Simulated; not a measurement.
# SmTe, PBE +U with spin-orbit coupling: a self-consistent calculation at fixed positions

Program: an electronic-structure code (development build), plane waves with its own PAW datasets. The cell is a known structure type with other elements put in, at an estimated volume, with no exact symmetry. It was generated, and needn't be a real material.

## Input

Lengths are in Å, energies in eV and positions fractional. Keys for the starting density, mixing and convergence are left out.

```yaml
crystal:
  lattice:
    - [0.0, 3.36397152, 3.36397152]
    - [3.36397152, 0.0, 3.36397152]
    - [3.36397152, 3.36397152, 0.0]
  atoms:
    - { symbol: Sm, position: [0.001337415, 0.010201926, 0.993497211] }
    - { symbol: Te, position: [0.483900014, 0.494077383, 0.518192938] }
kpoints:
  mp_grid: { grid: [5, 5, 5], shift: [0.0, 0.0, 0.0] }
magnetization:
  noncollinear: true
  spin_orbit: true
scf:
  occupations: { method: fermi_dirac, width: 0.012 }
hamiltonian:
  pseudopotentials: { kind: paw_fr }
  xc: pbe
  hubbard:
    projectors: all-electron-ortho-atomic
    sites: [{ species: Sm, l: f, u_eff: 3.68 }]
basis:
  ecutwfc: 420
```

## Result

- Free energy: -15234.4117 eV per cell, -7617.2059 eV per atom (its zero depends on the PAW datasets)
- Energy extrapolated to zero smearing: -15234.4115 eV per cell
- Valence electrons: 32
- k-points at the start of the run: 63
- Spin: spinor wavefunctions, with every site's spin moment under 0.01 μB

Electrons near each atom are the smooth valence density's integral over a sphere (radii in Å: Sm 1.40, Te 1.40). The spheres may overlap, only waves up to 11 Å⁻¹ are summed, and the values aren't ionic charges.

| Atom | Electrons |
|---|---|
| Sm 1 | 13.70 |
| Te 2 | 14.19 |

Eigenvalues of the Hubbard occupation matrices (spin and orbital together):

- Sm 1 4f: 0.00 0.00 0.00 0.00 0.00 0.00 0.00 0.00 0.97 0.97 0.97 0.97 0.98 0.98

Long-wave Fourier components of the smooth valence density, as the integral over the cell of the density times exp(-iG·r), in electrons:

| h k l | d, Å | Re | Im |
|---|---|---|---|
| 0 0 1 | 3.884 | -0.65 | 1.76 |
| 0 1 0 | 3.884 | -0.73 | -1.12 |
| 1 0 0 | 3.884 | -0.66 | -1.26 |
| 1 1 1 | 3.884 | -0.72 | -0.62 |
| 0 1 1 | 3.364 | 20.0 | -1.02 |
| 1 0 1 | 3.364 | 20.0 | 0.18 |
| 1 1 0 | 3.364 | 19.9 | 0.73 |
| 0 1 -1 | 2.379 | 14.1 | 0.40 |
| 1 0 -1 | 2.379 | 14.1 | 1.24 |
| 1 1 2 | 2.379 | 14.2 | -0.60 |
| 1 2 1 | 2.379 | 14.2 | -0.20 |
| 1 -1 0 | 2.379 | 14.2 | 0.85 |
| 2 1 1 | 2.379 | 14.2 | 0.65 |
| 0 1 2 | 2.029 | -0.48 | 1.25 |

A later search on this cell and these settings reached a lower state, so the state above isn't the ground state. An open f shell has many self-consistent states, and a run often ends in a higher one.
